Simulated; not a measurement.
# Ti2As2Te2, PBE: a self-consistent calculation at fixed positions

Program: an electronic-structure code (development build), plane waves with its own PAW datasets. The cell is strained, with displaced atoms. It was generated, and needn't be a real material.

## Input

Lengths are in Å, energies in eV and positions fractional. Keys for the starting density, mixing and convergence are left out.

```yaml
crystal:
  lattice:
    - [0.112313, 5.204629, 0.083866]
    - [3.582115, 0.07645, -0.028198]
    - [1.8977, 2.538333, -6.362773]
  atoms:
    - { symbol: Ti, position: [0.097533, 0.600532, 0.78736] }
    - { symbol: Ti, position: [0.901117, 0.460374, 0.221867] }
    - { symbol: As, position: [0.26296, 0.004361, 0.975016] }
    - { symbol: As, position: [0.731984, 0.016688, 0.980314] }
    - { symbol: Te, position: [0.307718, 0.271092, 0.42477] }
    - { symbol: Te, position: [0.740098, 0.70775, 0.578541] }
kpoints:
  mp_grid: { grid: [4, 5, 3], shift: [0.0, 0.0, 0.0] }
magnetization:
  spin_polarized: false
scf:
  occupations: { method: fermi_dirac }
  lower_state_search: "off"
hamiltonian:
  pseudopotentials: { kind: paw }
  xc: pbe
basis:
  ecutwfc: 420
```

## Result

- Free energy: -28674.7399 eV per cell, -4779.1233 eV per atom (its zero depends on the PAW datasets)
- Energy extrapolated to zero smearing: -28674.7100 eV per cell
- Valence electrons: 86
- k-points at the start of the run: 31
- Spin: not polarised

Electrons near each atom are the smooth valence density's integral over a sphere (radii in Å: Ti 1.40, As 1.40, Te 1.40). The spheres may overlap, only waves up to 11 Å⁻¹ are summed, and the values aren't ionic charges.

| Atom | Electrons |
|---|---|
| Ti 1 | 11.14 |
| Ti 2 | 10.93 |
| As 3 | 14.32 |
| As 4 | 14.25 |
| Te 5 | 14.15 |
| Te 6 | 14.17 |

Long-wave Fourier components of the smooth valence density, as its integral over the cell times exp(-iG·r), in electrons:

| h k l | d, Å | Re | Im |
|---|---|---|---|
| 0 0 1 | 6.388 | 6.42 | 3.92 |
| 1 0 0 | 4.871 | 8.07 | 0.79 |
| 1 0 1 | 4.762 | 5.44 | 0.44 |
| 0 1 1 | 3.462 | 6.43 | 3.44 |
| 0 1 0 | 3.432 | 3.28 | 1.11 |
| 1 0 -1 | 3.348 | 4.34 | -1.79 |
| 1 0 2 | 3.243 | 4.29 | -2.25 |
| 0 0 2 | 3.194 | 17.3 | 6.38 |
| 1 1 1 | 3.010 | 4.26 | 1.16 |
| 1 -1 0 | 2.890 | 1.48 | -6.87 |
| 0 1 2 | 2.763 | 39.2 | 2.32 |
| 1 1 0 | 2.728 | -23.3 | 2.64 |
| 1 1 2 | 2.718 | -13.6 | 1.07 |
| 0 1 -1 | 2.717 | 32.0 | -3.44 |

This state isn't known to be the ground state.
